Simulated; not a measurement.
# Si2Au2Tm2, PBE: a self-consistent calculation at fixed positions

Program: an electronic-structure code (development build), plane waves with its own PAW datasets. The cell is a known structure type with other elements put in, then strained and with its atoms displaced. It was generated, and needn't be a real material.

## Input

Lengths are in Å, energies in eV and positions fractional. Keys for the starting density, mixing and convergence are left out.

```yaml
crystal:
  lattice:
    - [-2.511374, 3.625934, 3.936167]
    - [4.676035, -0.043567, -0.160926]
    - [2.441788, 3.535348, -3.892556]
  atoms:
    - { symbol: Si, position: [0.637167, 0.341686, 0.964038] }
    - { symbol: Si, position: [0.039913, 0.338933, 0.346193] }
    - { symbol: Au, position: [0.190838, 0.962135, 0.206656] }
    - { symbol: Au, position: [0.740111, 0.977245, 0.756529] }
    - { symbol: Tm, position: [0.627709, 0.651338, 0.342129] }
    - { symbol: Tm, position: [0.205789, 0.703591, 0.795381] }
kpoints:
  mp_grid: { grid: [4, 5, 4], shift: [0.0, 0.0, 0.5] }
magnetization:
  spin_polarized: false
scf:
  occupations: { method: fermi_dirac }
  lower_state_search: "off"
hamiltonian:
  pseudopotentials: { kind: paw }
  xc: pbe
basis:
  ecutwfc: 420
```

## Result

- Free energy: -53397.0996 eV per cell, -8899.5166 eV per atom (its zero depends on the PAW datasets)
- Energy extrapolated to zero smearing: -53396.7193 eV per cell
- Valence electrons: 92
- k-points at the start of the run: 40
- Spin: not polarised

Electrons near each atom are the smooth valence density's integral over a sphere (radii in Å: Si 1.40, Au 1.40, Tm 1.40). The spheres may overlap, only waves up to 11 Å⁻¹ are summed, and the values aren't ionic charges.

| Atom | Electrons |
|---|---|
| Si 1 | 3.23 |
| Si 2 | 3.28 |
| Au 3 | 17.95 |
| Au 4 | 17.93 |
| Tm 5 | 20.87 |
| Tm 6 | 20.86 |

Long-wave Fourier components of the smooth valence density, as its integral over the cell times exp(-iG·r), in electrons:

| h k l | d, Å | Re | Im |
|---|---|---|---|
| 1 0 0 | 5.258 | -2.66 | -2.34 |
| 0 0 1 | 5.199 | 0.80 | 1.38 |
| 1 -1 -1 | 4.115 | 9.59 | 25.3 |
| 1 -1 0 | 3.943 | 1.68 | 3.02 |
| 0 1 1 | 3.877 | 4.02 | 2.29 |
| 0 1 0 | 3.865 | 10.1 | 33.9 |
| 1 0 -1 | 3.827 | 7.33 | -20.7 |
| 1 0 1 | 3.580 | 7.58 | -5.33 |
| 2 -1 -1 | 2.841 | 14.3 | -7.34 |
| 1 -1 -2 | 2.798 | 13.5 | -8.18 |
| 2 -1 0 | 2.731 | -35.1 | 19.6 |
| 0 1 2 | 2.672 | -28.8 | -35.6 |
| 0 1 -1 | 2.660 | 9.40 | -5.90 |
| 1 1 0 | 2.655 | 13.6 | -5.20 |

This state isn't known to be the ground state.
